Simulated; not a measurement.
# K2, r2SCAN: a self-consistent calculation at fixed positions

Program: an electronic-structure code (development build), plane waves with its own PAW datasets. The cell is a known structure type with other elements put in, then strained and with its atoms displaced. It was generated, and needn't be a real material.

## Input

Lengths are in Å, energies in eV and positions fractional. Keys for the starting density, mixing and convergence are left out.

```yaml
crystal:
  lattice:
    - [1.928863, 3.346176, -0.002543]
    - [-1.92652, 3.344823, -0.001108]
    - [-0.002266, -0.003329, 6.086519]
  atoms:
    - { symbol: K, position: [0.279722, 0.273421, 0.271548] }
    - { symbol: K, position: [0.598467, 0.708477, 0.787403] }
kpoints:
  mp_grid: { grid: [5, 5, 3], shift: [0.0, 0.0, 0.0] }
magnetization:
  spin_polarized: false
scf:
  occupations: { method: fermi_dirac }
  lower_state_search: "off"
hamiltonian:
  pseudopotentials: { kind: paw }
  xc: r2scan
basis:
  ecutwfc: 500
```

## Result

- Free energy: -3083.9346 eV per cell, -1541.9673 eV per atom (its zero depends on the PAW datasets)
- Energy extrapolated to zero smearing: -3083.9189 eV per cell
- Valence electrons: 18
- k-points at the start of the run: 38
- Spin: not polarised

Electrons near each atom are the smooth valence density's integral over a sphere (radii in Å: K 1.40). The spheres may overlap, only waves up to 11 Å⁻¹ are summed, and the values aren't ionic charges.

| Atom | Electrons |
|---|---|
| K 1 | 7.87 |
| K 2 | 7.87 |

Long-wave Fourier components of the smooth valence density, as its integral over the cell times exp(-iG·r), in electrons:

| h k l | d, Å | Re | Im |
|---|---|---|---|
| 0 0 1 | 6.087 | 0.72 | -0.14 |
| 1 1 0 | 3.345 | -7.00 | -3.29 |
| 1 0 0 | 3.341 | -5.41 | -2.18 |
| 0 1 0 | 3.340 | -2.17 | -0.12 |
| 0 0 2 | 3.043 | -9.38 | 3.64 |
| 1 1 -1 | 2.933 | -5.84 | -4.21 |
| 1 0 -1 | 2.931 | 6.74 | 4.30 |
| 1 1 1 | 2.930 | 6.29 | 1.64 |
| 0 1 1 | 2.928 | -9.61 | 1.24 |
| 1 0 1 | 2.928 | -8.35 | -1.67 |
| 0 1 -1 | 2.928 | 9.22 | 2.28 |
| 1 1 -2 | 2.252 | 3.21 | 3.37 |
| 1 0 -2 | 2.251 | 3.28 | 3.08 |
| 1 1 2 | 2.250 | 5.65 | 0.39 |

This state isn't known to be the ground state.
